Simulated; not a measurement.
# O4Zr2, r2SCAN: a self-consistent calculation at fixed positions

Program: an electronic-structure code (development build), plane waves with its own PAW datasets. The cell is strained, with displaced atoms. It was generated, and needn't be a real material.

## Input

Lengths are in Å, energies in eV and positions fractional. Keys for the starting density, mixing and convergence are left out.

```yaml
crystal:
  lattice:
    - [3.5142242, -0.04583882, -0.04987928]
    - [-0.04583882, 3.4793365, -0.05159043]
    - [-0.07196328, -0.07443204, 5.13845659]
  atoms:
    - { symbol: O, position: [0.99427327, 0.49933216, 0.04602247] }
    - { symbol: O, position: [0.00267363, 0.50080681, 0.54733388] }
    - { symbol: O, position: [0.50304818, 0.99798669, 0.45422897] }
    - { symbol: O, position: [0.50126669, 0.01185695, 0.94799823] }
    - { symbol: Zr, position: [0.00672803, 0.98194372, 0.99918216] }
    - { symbol: Zr, position: [0.51374003, 0.49085424, 0.49466396] }
kpoints:
  mp_grid: { grid: [5, 5, 4], shift: [0.0, 0.5, 0.0] }
magnetization:
  spin_polarized: false
scf:
  occupations: { method: fermi_dirac }
  lower_state_search: "off"
hamiltonian:
  pseudopotentials: { kind: paw }
  xc: r2scan
basis:
  ecutwfc: 500
```

## Result

- Free energy: -10662.9346 eV per cell, -1777.1558 eV per atom (its zero depends on the PAW datasets)
- Energy extrapolated to zero smearing: -10662.9346 eV per cell
- Valence electrons: 48
- k-points at the start of the run: 51
- Spin: not polarised

Electrons near each atom are the smooth valence density's integral over a sphere (radii in Å: O 0.95, Zr 1.40). The spheres may overlap, only waves up to 11 Å⁻¹ are summed, and the values aren't ionic charges.

| Atom | Electrons |
|---|---|
| O 1 | 6.17 |
| O 2 | 6.13 |
| O 3 | 6.18 |
| O 4 | 6.12 |
| Zr 5 | 12.51 |
| Zr 6 | 12.55 |

Long-wave Fourier components of the smooth valence density, as its integral over the cell times exp(-iG·r), in electrons:

| h k l | d, Å | Re | Im |
|---|---|---|---|
| 0 0 1 | 5.135 | -0.05 | 0.01 |
| 1 0 0 | 3.512 | 0.01 | 0.53 |
| 0 1 0 | 3.477 | -0.04 | 0.09 |
| 1 0 -1 | 2.939 | 11.6 | -0.67 |
| 0 1 -1 | 2.920 | 11.3 | 0.23 |
| 1 0 1 | 2.861 | 11.4 | -0.47 |
| 0 1 1 | 2.840 | 11.2 | 0.90 |
| 0 0 2 | 2.568 | 23.9 | 0.59 |
| 1 -1 0 | 2.505 | -6.84 | -1.64 |
| 1 1 0 | 2.439 | -6.69 | 0.47 |
| 1 -1 1 | 2.252 | 0.08 | -0.79 |
| 1 -1 -1 | 2.251 | -0.01 | -0.27 |
| 1 1 -1 | 2.239 | 0.19 | 0.70 |
| 1 1 1 | 2.169 | -0.10 | 0.17 |

This state isn't known to be the ground state.
